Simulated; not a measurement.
# ClBi2O4Tb, PBE with on-site exact exchange: a self-consistent calculation at fixed positions

Program: an electronic-structure code (development build), plane waves with its own PAW datasets. The cell is a known structure type with other elements put in, at an estimated volume. It was generated, and needn't be a real material.

## Input

Lengths are in Å, energies in eV and positions fractional. Keys for the starting density, mixing and convergence are left out.

```yaml
crystal:
  lattice:
    - [3.87578203, 0.0, 0.0]
    - [0.0, 3.87578203, 0.0]
    - [0.0, 0.0, 8.96865048]
  atoms:
    - { symbol: Cl, position: [0.0, 0.0, 0.5] }
    - { symbol: Bi, position: [0.5, 0.5, 0.7194] }
    - { symbol: Bi, position: [0.5, 0.5, 0.2806] }
    - { symbol: O, position: [0.5, 0.0, 0.847] }
    - { symbol: O, position: [0.0, 0.5, 0.847] }
    - { symbol: O, position: [0.5, 0.0, 0.153] }
    - { symbol: O, position: [0.0, 0.5, 0.153] }
    - { symbol: Tb, position: [0.0, 0.0, 0.0], spin: 4.0 }
kpoints:
  mp_grid: { grid: [5, 5, 2], shift: [0.5, 0.5, 0.0] }
magnetization:
  spin_polarized: true
scf:
  occupations: { method: fermi_dirac }
  lower_state_search: "off"
hamiltonian:
  pseudopotentials: { kind: paw }
  xc: pbe
  hubbard:
    projectors: all-electron-ortho-atomic
    sites: [{ species: Tb, l: f, exx: { coeff: 0.25 } }]
basis:
  ecutwfc: 420
```

## Result

- Free energy: -38076.9014 eV per cell, -4759.6127 eV per atom (its zero depends on the PAW datasets)
- Valence electrons: 80
- Spin: collinear
- Total spin moment of the cell: about 6.0 μB

Electrons near each atom are the smooth valence density's integral over a sphere (radii in Å: Cl 1.28, Bi 1.40, O 0.95, Tb 1.40). The spheres may overlap, only waves up to 11 Å⁻¹ are summed, and the values aren't ionic charges. The spin moments are the program's own, from other spheres that don't overlap.

| Atom | Electrons | Spin moment, μB |
|---|---|---|
| Cl 1 | 6.19 | 0.00 |
| Bi 2 | 12.71 | 0.00 |
| Bi 3 | 12.71 | 0.00 |
| O 4 | 5.70 | -0.01 |
| O 5 | 5.70 | -0.01 |
| O 6 | 5.70 | -0.01 |
| O 7 | 5.70 | -0.01 |
| Tb 8 | 16.78 | 5.93 |

Eigenvalues of the Hubbard occupation matrices (spin up; spin down):

- Tb 8 4f: 1.00 1.00 1.00 1.00 1.00 1.00 1.00; 0.00 0.00 0.01 0.01 0.01 0.02 1.00

Long-wave Fourier components of the smooth valence density, as its integral over the cell times exp(-iG·r), in electrons:

| h k l | d, Å | Re | Im |
|---|---|---|---|
| 0 0 1 | 8.969 | 19.3 | 0.00 |
| 0 0 2 | 4.484 | -7.48 | 0.00 |
| 0 1 0 | 3.876 | -1.14 | 0.00 |
| 1 0 0 | 3.876 | -1.14 | 0.00 |
| 0 1 1 | 3.558 | 12.2 | 0.00 |
| 0 1 -1 | 3.558 | 12.2 | 0.00 |
| 1 0 1 | 3.558 | 12.2 | 0.00 |
| 1 0 -1 | 3.558 | 12.2 | 0.00 |
| 0 0 3 | 2.990 | -0.97 | 0.00 |
| 0 1 2 | 2.932 | 28.9 | 0.00 |
| 0 1 -2 | 2.932 | 28.9 | 0.00 |
| 1 0 2 | 2.932 | 28.9 | 0.00 |
| 1 0 -2 | 2.932 | 28.9 | 0.00 |
| 1 1 0 | 2.741 | 10.9 | 0.00 |

This state isn't known to be the ground state. An open f shell has many self-consistent states, and a run often ends in a higher one.
